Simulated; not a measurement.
# S8CuFeCr4, PBE: a self-consistent calculation at fixed positions

Program: an electronic-structure code (development build), plane waves with its own PAW datasets. The cell is a slab in vacuum. It was generated, and needn't be a real material.

## Input

Lengths are in Å, energies in eV and positions fractional. Keys for the starting density, mixing and convergence are left out.

```yaml
crystal:
  lattice:
    - [6.920394, 0.0, 0.0]
    - [-0.014515, -9.7421, 0.0]
    - [0.0, 0.0, 13.531913]
  atoms:
    - { symbol: S, position: [0.615325, 0.022373, 0.220077] }
    - { symbol: S, position: [0.395066, 0.767416, 0.077787] }
    - { symbol: S, position: [0.141731, 0.002715, 0.203405] }
    - { symbol: S, position: [0.89996, 0.269069, 0.06651] }
    - { symbol: S, position: [0.624303, 0.505096, 0.202926] }
    - { symbol: S, position: [0.395944, 0.244196, 0.057821] }
    - { symbol: S, position: [0.129304, 0.514677, 0.203223] }
    - { symbol: S, position: [0.888793, 0.743847, 0.073445] }
    - { symbol: Cu, position: [0.89423, 0.145593, 0.212165] }
    - { symbol: Fe, position: [0.365646, 0.378688, 0.184765] }
    - { symbol: Cr, position: [0.136838, 0.749923, 0.178254] }
    - { symbol: Cr, position: [0.86052, 0.505441, 0.070423] }
    - { symbol: Cr, position: [0.622694, 0.776773, 0.190568] }
    - { symbol: Cr, position: [0.414751, 0.0158, 0.063951] }
kpoints:
  mp_grid: { grid: [3, 2, 1], shift: [0.0, 0.0, 0.0] }
magnetization:
  spin_polarized: false
scf:
  occupations: { method: fermi_dirac }
  lower_state_search: "off"
hamiltonian:
  pseudopotentials: { kind: paw }
  xc: pbe
basis:
  ecutwfc: 420
```

## Result

- Free energy: -31827.5996 eV per cell, -2273.4000 eV per atom (its zero depends on the PAW datasets)
- Energy extrapolated to zero smearing: -31827.1520 eV per cell
- Valence electrons: 139
- k-points at the start of the run: 4
- Spin: not polarised

Electrons near each atom are the smooth valence density's integral over a sphere (radii in Å: S 1.32, Cu 1.40, Fe 1.40, Cr 1.40). The spheres may overlap, only waves up to 11 Å⁻¹ are summed, and the values aren't ionic charges.

| Atom | Electrons |
|---|---|
| S 1 | 5.23 |
| S 2 | 5.45 |
| S 3 | 5.22 |
| S 4 | 5.18 |
| S 5 | 5.28 |
| S 6 | 5.31 |
| S 7 | 5.39 |
| S 8 | 5.38 |
| Cu 9 | 18.53 |
| Fe 10 | 15.84 |
| Cr 11 | 13.43 |
| Cr 12 | 13.13 |
| Cr 13 | 13.19 |
| Cr 14 | 13.08 |

Long-wave Fourier components of the smooth valence density, as its integral over the cell times exp(-iG·r), in electrons:

| h k l | d, Å | Re | Im |
|---|---|---|---|
| 0 0 1 | 13.532 | 73.5 | -101 |
| 0 1 0 | 9.742 | 2.20 | 0.06 |
| 0 1 1 | 7.906 | -1.03 | -0.79 |
| 0 1 -1 | 7.906 | -1.87 | 4.04 |
| 1 0 0 | 6.920 | -0.13 | 1.76 |
| 0 0 2 | 6.766 | -30.6 | -82.7 |
| 1 0 1 | 6.161 | -1.47 | -2.54 |
| 1 0 -1 | 6.161 | -4.08 | 1.70 |
| 1 -1 0 | 5.646 | -7.31 | 2.01 |
| 1 1 0 | 5.638 | -4.46 | -4.29 |
| 0 1 2 | 5.557 | 1.07 | 3.93 |
| 0 1 -2 | 5.557 | -8.55 | -1.94 |
| 1 -1 1 | 5.210 | 0.18 | -13.7 |
| 1 -1 -1 | 5.210 | -23.7 | -9.19 |

This state isn't known to be the ground state.
